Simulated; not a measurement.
# Al8Sr2, PBE: a self-consistent calculation at fixed positions

Program: an electronic-structure code (development build), plane waves with its own PAW datasets. The cell is strained, with displaced atoms. It was generated, and needn't be a real material.

## Input

Lengths are in Å, energies in eV and positions fractional. Keys for the starting density, mixing and convergence are left out.

```yaml
crystal:
  lattice:
    - [0.179259, 8.772957, 0.195828]
    - [4.386932, 0.089629, 0.035725]
    - [2.19369, 2.115839, -5.55419]
  atoms:
    - { symbol: Al, position: [0.359818, 0.244872, 0.51801] }
    - { symbol: Al, position: [0.871175, 0.247853, 0.528809] }
    - { symbol: Al, position: [0.086334, 0.760443, 0.525102] }
    - { symbol: Al, position: [0.615712, 0.758542, 0.498289] }
    - { symbol: Al, position: [0.175165, 0.416137, 0.218645] }
    - { symbol: Al, position: [0.717075, 0.434893, 0.195322] }
    - { symbol: Al, position: [0.285471, 0.63416, 0.778461] }
    - { symbol: Al, position: [0.761423, 0.597627, 0.819758] }
    - { symbol: Sr, position: [0.023969, 0.000552, 0.012593] }
    - { symbol: Sr, position: [0.479378, 0.016266, 0.012167] }
kpoints:
  mp_grid: { grid: [2, 5, 3], shift: [0.5, 0.5, 0.0] }
magnetization:
  spin_polarized: false
scf:
  occupations: { method: fermi_dirac }
  lower_state_search: "off"
hamiltonian:
  pseudopotentials: { kind: paw }
  xc: pbe
basis:
  ecutwfc: 420
```

## Result

- Free energy: -11388.9409 eV per cell, -1138.8941 eV per atom (its zero depends on the PAW datasets)
- Energy extrapolated to zero smearing: -11388.8759 eV per cell
- Valence electrons: 44
- k-points at the start of the run: 15
- Spin: not polarised

Electrons near each atom are the smooth valence density's integral over a sphere (radii in Å: Al 1.40, Sr 1.40). The spheres may overlap, only waves up to 11 Å⁻¹ are summed, and the values aren't ionic charges.

| Atom | Electrons |
|---|---|
| Al 1 | 2.00 |
| Al 2 | 2.02 |
| Al 3 | 2.03 |
| Al 4 | 1.97 |
| Al 5 | 2.21 |
| Al 6 | 2.26 |
| Al 7 | 2.26 |
| Al 8 | 2.34 |
| Sr 9 | 8.15 |
| Sr 10 | 8.09 |

Long-wave Fourier components of the smooth valence density, as its integral over the cell times exp(-iG·r), in electrons:

| h k l | d, Å | Re | Im |
|---|---|---|---|
| 1 0 0 | 8.286 | 0.63 | -1.96 |
| 0 0 1 | 5.616 | 9.94 | -0.42 |
| 1 0 1 | 5.574 | -0.14 | -1.95 |
| 2 0 0 | 4.143 | 8.08 | -1.00 |
| 0 1 0 | 4.104 | 8.46 | -0.10 |
| 1 0 -1 | 4.071 | -0.24 | -1.02 |
| 0 1 1 | 4.064 | 8.40 | -1.01 |
| 2 0 1 | 4.022 | 7.80 | -1.90 |
| 1 1 1 | 3.902 | -0.11 | -0.81 |
| 1 -1 0 | 3.799 | 0.09 | -2.36 |
| 1 1 0 | 3.568 | -0.25 | -1.52 |
| 1 -1 -1 | 3.439 | -0.01 | -2.14 |
| 2 1 1 | 3.163 | 9.34 | -1.54 |
| 2 -1 0 | 3.038 | 8.74 | 0.52 |

This state isn't known to be the ground state.
